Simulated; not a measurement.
# O6Ge2Pt2, a composed functional: a self-consistent calculation at fixed positions

Program: an electronic-structure code (development build), plane waves with its own PAW datasets. The cell is a known structure type with other elements put in, at an estimated volume, with no exact symmetry. It was generated, and needn't be a real material.

## Input

Lengths are in Å, energies in eV and positions fractional. Keys for the starting density, mixing and convergence are left out.

```yaml
crystal:
  lattice:
    - [4.78321679, 0.00365481, 0.00086535]
    - [0.00643539, 8.39379584, 0.01369469]
    - [0.00052888, 0.004755, 2.91004142]
  atoms:
    - { symbol: O, position: [0.848304, 0.256125, 0.972668] }
    - { symbol: O, position: [0.119739, 0.756965, 0.993454] }
    - { symbol: O, position: [0.274356, 0.09267, 0.474629] }
    - { symbol: O, position: [0.709376, 0.912659, 0.493851] }
    - { symbol: O, position: [0.292946, 0.413481, 0.533091] }
    - { symbol: O, position: [0.71967, 0.590989, 0.5215] }
    - { symbol: Ge, position: [0.070252, 0.254178, 0.520949] }
    - { symbol: Ge, position: [0.916621, 0.746734, 0.484032] }
    - { symbol: Pt, position: [0.498092, 0.994786, 0.969736] }
    - { symbol: Pt, position: [0.520921, 0.499808, 0.98641] }
kpoints:
  mp_grid: { grid: [4, 2, 6], shift: [0.0, 0.0, 0.0] }
magnetization:
  spin_polarized: false
scf:
  occupations: { method: cold, width: 0.1215 }
  lower_state_search: "off"
hamiltonian:
  pseudopotentials: { kind: paw }
  xc: { exchange: { slater: 0.85, pbe: 0.15 }, correlation: lyp }
basis:
  ecutwfc: 420
```

## Result

- Free energy: -36083.1450 eV per cell, -3608.3145 eV per atom (its zero depends on the PAW datasets)
- Energy extrapolated to zero smearing: -36083.1450 eV per cell
- Valence electrons: 100
- k-points at the start of the run: 28
- Spin: not polarised

Electrons near each atom are the smooth valence density's integral over a sphere (radii in Å: O 0.95, Ge 1.40, Pt 1.40). The spheres may overlap, only waves up to 11 Å⁻¹ are summed, and the values aren't ionic charges.

| Atom | Electrons |
|---|---|
| O 1 | 5.72 |
| O 2 | 5.77 |
| O 3 | 5.89 |
| O 4 | 5.95 |
| O 5 | 5.90 |
| O 6 | 6.06 |
| Ge 7 | 15.28 |
| Ge 8 | 15.72 |
| Pt 9 | 17.72 |
| Pt 10 | 17.86 |

Long-wave Fourier components of the smooth valence density, as its integral over the cell times exp(-iG·r), in electrons:

| h k l | d, Å | Re | Im |
|---|---|---|---|
| 0 1 0 | 8.394 | -0.61 | 0.50 |
| 1 0 0 | 4.783 | -5.94 | 3.22 |
| 0 2 0 | 4.197 | 3.72 | 1.59 |
| 1 1 0 | 4.159 | -13.3 | -2.37 |
| 1 -1 0 | 4.153 | 12.7 | -2.08 |
| 1 2 0 | 3.157 | -46.7 | -0.72 |
| 1 -2 0 | 3.152 | -47.3 | 0.87 |
| 0 0 1 | 2.910 | -6.02 | 4.76 |
| 0 3 0 | 2.798 | 0.97 | 0.97 |
| 0 1 1 | 2.752 | 2.72 | -0.56 |
| 0 1 -1 | 2.747 | -2.18 | 1.23 |
| 1 0 1 | 2.486 | -24.2 | -1.03 |
| 1 0 -1 | 2.486 | -24.6 | 2.62 |
| 1 3 0 | 2.417 | -10.9 | -1.01 |

This state isn't known to be the ground state.
